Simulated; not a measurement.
# Th2Cl8, PBE: a self-consistent calculation at fixed positions

Program: an electronic-structure code (development build), plane waves with its own PAW datasets. The cell is strained, with displaced atoms. It was generated, and needn't be a real material.

## Input

Lengths are in Å, energies in eV and positions fractional. Keys for the starting density, mixing and convergence are left out.

```yaml
crystal:
  lattice:
    - [-4.226565, 4.283931, 3.877941]
    - [4.192531, -4.26529, 3.81817]
    - [4.216213, 4.254938, -3.856789]
  atoms:
    - { symbol: Th, position: [0.105873, 0.87356, 0.226945] }
    - { symbol: Th, position: [0.902999, 0.122134, 0.756781] }
    - { symbol: Cl, position: [0.403135, 0.844145, 0.596795] }
    - { symbol: Cl, position: [0.773727, 0.715329, 0.372199] }
    - { symbol: Cl, position: [0.768998, 0.865279, 0.973577] }
    - { symbol: Cl, position: [0.777849, 0.33634, 0.040043] }
    - { symbol: Cl, position: [0.63569, 0.228274, 0.428656] }
    - { symbol: Cl, position: [0.194614, 0.631651, 0.947885] }
    - { symbol: Cl, position: [0.236562, 0.19723, 0.058694] }
    - { symbol: Cl, position: [0.232951, 0.268888, 0.564195] }
kpoints:
  mp_grid: { grid: [3, 3, 3], shift: [0.0, 0.0, 0.5] }
magnetization:
  spin_polarized: false
scf:
  occupations: { method: fermi_dirac }
  lower_state_search: "off"
hamiltonian:
  pseudopotentials: { kind: paw }
  xc: pbe
basis:
  ecutwfc: 420
```

## Result

- Free energy: -35123.4411 eV per cell, -3512.3441 eV per atom (its zero depends on the PAW datasets)
- Energy extrapolated to zero smearing: -35123.4411 eV per cell
- Valence electrons: 80
- k-points at the start of the run: 14
- Spin: not polarised

Electrons near each atom are the smooth valence density's integral over a sphere (radii in Å: Th 1.40, Cl 1.28). The spheres may overlap, only waves up to 11 Å⁻¹ are summed, and the values aren't ionic charges.

| Atom | Electrons |
|---|---|
| Th 1 | 8.51 |
| Th 2 | 8.50 |
| Cl 3 | 6.21 |
| Cl 4 | 6.24 |
| Cl 5 | 6.34 |
| Cl 6 | 6.23 |
| Cl 7 | 6.19 |
| Cl 8 | 6.28 |
| Cl 9 | 6.37 |
| Cl 10 | 6.25 |

Long-wave Fourier components of the smooth valence density, as its integral over the cell times exp(-iG·r), in electrons:

| h k l | d, Å | Re | Im |
|---|---|---|---|
| 1 -1 0 | 5.998 | 2.81 | 0.04 |
| 0 0 1 | 5.984 | 4.36 | -1.80 |
| 1 0 0 | 5.731 | 10.2 | 0.99 |
| 0 1 -1 | 5.703 | -9.17 | -0.17 |
| 1 0 -1 | 5.703 | 10.8 | 1.14 |
| 0 1 0 | 5.652 | 12.5 | -2.80 |
| 1 -1 1 | 4.269 | -18.6 | -0.83 |
| 1 -1 -1 | 4.204 | 17.8 | 5.47 |
| 1 1 -1 | 3.848 | 1.95 | 2.36 |
| 2 -1 0 | 3.426 | 5.57 | -0.49 |
| 1 0 1 | 3.410 | 9.84 | -0.46 |
| 0 1 -2 | 3.409 | 0.03 | -1.42 |
| 1 -2 1 | 3.403 | -1.34 | 0.39 |
| 2 -1 -1 | 3.403 | -1.85 | 0.79 |

This state isn't known to be the ground state.
